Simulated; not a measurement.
# N6Ge3La2, PBE: a self-consistent calculation at fixed positions

Program: an electronic-structure code (development build), plane waves with its own PAW datasets. The cell is a known structure type with other elements put in, then strained and with its atoms displaced. It was generated, and needn't be a real material.

## Input

Lengths are in Å, energies in eV and positions fractional. Keys for the starting density, mixing and convergence are left out.

```yaml
crystal:
  lattice:
    - [7.344058, -0.118437, -0.060661]
    - [-3.774599, 6.501841, 0.091441]
    - [-0.032653, 0.037984, 3.924799]
  atoms:
    - { symbol: "N", position: [0.201515, 0.012434, 0.984681] }
    - { symbol: "N", position: [0.816159, 0.825504, 0.00268] }
    - { symbol: "N", position: [0.996649, 0.191668, 0.976165] }
    - { symbol: Ge, position: [0.388773, 0.013361, 0.511217] }
    - { symbol: Ge, position: [0.618573, 0.620096, 0.469239] }
    - { symbol: Ge, position: [0.004845, 0.389639, 0.487245] }
    - { symbol: La, position: [0.352119, 0.676397, 0.023072] }
    - { symbol: La, position: [0.673614, 0.339735, 0.018563] }
    - { symbol: "N", position: [0.705972, 0.010519, 0.504153] }
    - { symbol: "N", position: [0.300326, 0.287073, 0.525538] }
    - { symbol: "N", position: [0.99229, 0.720664, 0.521934] }
kpoints:
  mp_grid: { grid: [3, 3, 5], shift: [0.0, 0.0, 0.0] }
magnetization:
  spin_polarized: false
scf:
  occupations: { method: fermi_dirac, width: 0.0125 }
  lower_state_search: "off"
hamiltonian:
  pseudopotentials: { kind: paw }
  xc: pbe
basis:
  ecutwfc: 420
```

## Result

- Free energy: -27671.1671 eV per cell, -2515.5606 eV per atom (its zero depends on the PAW datasets)
- Energy extrapolated to zero smearing: -27671.1648 eV per cell
- Valence electrons: 94
- k-points at the start of the run: 23
- Spin: not polarised

Electrons near each atom are the smooth valence density's integral over a sphere (radii in Å: N 1.02, Ge 1.40, La 1.40). The spheres may overlap, only waves up to 11 Å⁻¹ are summed, and the values aren't ionic charges.

| Atom | Electrons |
|---|---|
| N 1 | 4.23 |
| N 2 | 4.21 |
| N 3 | 4.21 |
| Ge 4 | 12.78 |
| Ge 5 | 12.81 |
| Ge 6 | 12.74 |
| La 7 | 8.27 |
| La 8 | 8.26 |
| N 9 | 4.30 |
| N 10 | 4.28 |
| N 11 | 4.26 |

Long-wave Fourier components of the smooth valence density, as its integral over the cell times exp(-iG·r), in electrons:

| h k l | d, Å | Re | Im |
|---|---|---|---|
| 1 -1 0 | 6.466 | -3.53 | -0.43 |
| 0 1 0 | 6.439 | -3.56 | -0.88 |
| 1 0 0 | 6.292 | -5.42 | 0.97 |
| 0 0 1 | 3.924 | -21.2 | -1.61 |
| 1 -2 0 | 3.758 | -7.05 | -21.6 |
| 2 -1 0 | 3.670 | -9.40 | 18.9 |
| 1 1 0 | 3.655 | -10.7 | -19.4 |
| 1 -1 -1 | 3.390 | 3.13 | 1.68 |
| 0 1 1 | 3.379 | 6.40 | 4.25 |
| 1 0 -1 | 3.336 | 2.14 | -1.43 |
| 0 1 -1 | 3.323 | 3.12 | -3.24 |
| 1 0 1 | 3.322 | 7.10 | 1.78 |
| 1 -1 1 | 3.320 | 6.11 | 0.54 |
| 2 -2 0 | 3.233 | 2.03 | -1.07 |

This state isn't known to be the ground state.
